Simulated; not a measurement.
# ScC, PBE: a self-consistent calculation at fixed positions

Program: an electronic-structure code (development build), plane waves with its own PAW datasets. The cell is a known structure type with other elements put in, then strained and with its atoms displaced. It was generated, and needn't be a real material.

## Input

Lengths are in Å, energies in eV and positions fractional. Keys for the starting density, mixing and convergence are left out.

```yaml
crystal:
  lattice:
    - [-0.00964, 2.388885, 2.411531]
    - [2.372624, 0.005743, 2.396148]
    - [2.368733, 2.369612, 0.009634]
  atoms:
    - { symbol: Sc, position: [0.930527, 0.006123, 0.003675] }
    - { symbol: C, position: [0.47176, 0.508309, 0.518748] }
kpoints:
  mp_grid: { grid: [6, 7, 7], shift: [0.5, 0.5, 0.5] }
magnetization:
  spin_polarized: false
scf:
  occupations: { method: gaussian, width: 0.0137 }
  lower_state_search: "off"
hamiltonian:
  pseudopotentials: { kind: paw }
  xc: pbe
basis:
  ecutwfc: 420
```

## Result

- Free energy: -2386.9242 eV per cell, -1193.4621 eV per atom (its zero depends on the PAW datasets)
- Energy extrapolated to zero smearing: -2386.9241 eV per cell
- Valence electrons: 15
- k-points at the start of the run: 147
- Spin: not polarised

Electrons near each atom are the smooth valence density's integral over a sphere (radii in Å: Sc 1.40, C 1.06). The spheres may overlap, only waves up to 11 Å⁻¹ are summed, and the values aren't ionic charges.

| Atom | Electrons |
|---|---|
| Sc 1 | 9.77 |
| C 2 | 3.59 |

Long-wave Fourier components of the smooth valence density, as its integral over the cell times exp(-iG·r), in electrons:

| h k l | d, Å | Re | Im |
|---|---|---|---|
| 1 0 0 | 2.769 | 3.21 | 2.13 |
| 1 1 1 | 2.754 | 3.31 | 2.16 |
| 0 1 0 | 2.746 | 3.71 | -0.11 |
| 0 0 1 | 2.740 | 3.72 | 0.12 |
| 1 1 0 | 2.399 | 6.43 | 2.17 |
| 1 0 1 | 2.376 | 6.32 | 2.09 |
| 0 1 1 | 2.376 | 6.70 | -0.61 |
| 2 1 1 | 1.697 | 2.82 | 2.37 |
| 1 0 -1 | 1.690 | 3.41 | 1.56 |
| 1 2 1 | 1.686 | 3.57 | 0.97 |
| 1 -1 0 | 1.685 | 3.37 | 1.54 |
| 0 1 -1 | 1.679 | 3.70 | 0.00 |
| 1 1 2 | 1.675 | 3.50 | 0.96 |
| 2 1 0 | 1.450 | 1.16 | 1.55 |

This state isn't known to be the ground state.
